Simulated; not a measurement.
# TmP, PBE0: a self-consistent calculation at fixed positions

Program: an electronic-structure code (development build), plane waves with its own PAW datasets. The cell is a known structure type with other elements put in, at an estimated volume. It was generated, and needn't be a real material.

## Input

Lengths are in Å, energies in eV and positions fractional. Keys for the starting density, mixing and convergence are left out.

```yaml
crystal:
  lattice:
    - [0.0, 2.765626, 2.765626]
    - [2.765626, 0.0, 2.765626]
    - [2.765626, 2.765626, 0.0]
  atoms:
    - { symbol: Tm, position: [0.0, 0.0, 0.0], spin: 2.0 }
    - { symbol: P, position: [0.5, 0.5, 0.5], spin: 0.0 }
kpoints:
  mp_grid: { grid: [6, 6, 6], shift: [0, 0, 0] }
magnetization:
  spin_polarized: true
scf:
  occupations: { method: fermi_dirac, width: 0.0414 }
hamiltonian:
  pseudopotentials: { kind: paw }
  xc: pbe0
basis:
  ecutwfc: 420
```

## Result

- Free energy: -13668.3686 eV per cell, -6834.1843 eV per atom (its zero depends on the PAW datasets)
- Energy extrapolated to zero smearing: -13668.3686 eV per cell
- Valence electrons: 28
- k-points at the start of the run: 16
- Spin: collinear
- Total spin moment of the cell: about 2.0 μB

Electrons near each atom are the smooth valence density's integral over a sphere (radii in Å: Tm 1.40, P 1.39). The spheres may overlap, only waves up to 11 Å⁻¹ are summed, and the values aren't ionic charges. The spin moments are the program's own, from other spheres that don't overlap.

| Atom | Electrons | Spin moment, μB |
|---|---|---|
| Tm 1 | 20.71 | 2.00 |
| P 2 | 4.73 | -0.02 |

Long-wave Fourier components of the smooth valence density, as its integral over the cell times exp(-iG·r), in electrons:

| h k l | d, Å | Re | Im |
|---|---|---|---|
| 0 0 1 | 3.193 | 14.0 | 0.00 |
| 0 1 0 | 3.193 | 14.0 | 0.00 |
| 1 0 0 | 3.193 | 14.0 | 0.00 |
| 1 1 1 | 3.193 | 14.0 | 0.00 |
| 0 1 1 | 2.766 | 16.3 | 0.00 |
| 1 0 1 | 2.766 | 16.3 | 0.00 |
| 1 1 0 | 2.766 | 16.3 | 0.00 |
| 0 1 -1 | 1.956 | 11.4 | 0.00 |
| 1 0 -1 | 1.956 | 11.4 | 0.00 |
| 1 1 2 | 1.956 | 11.4 | 0.00 |
| 1 2 1 | 1.956 | 11.4 | 0.00 |
| 1 -1 0 | 1.956 | 11.4 | 0.00 |
| 2 1 1 | 1.956 | 11.4 | 0.00 |
| 0 1 2 | 1.668 | 9.46 | 0.00 |

This state isn't known to be the ground state. A hybrid can settle in a wrong state on a partly filled d or f shell, so these values are doubtful.
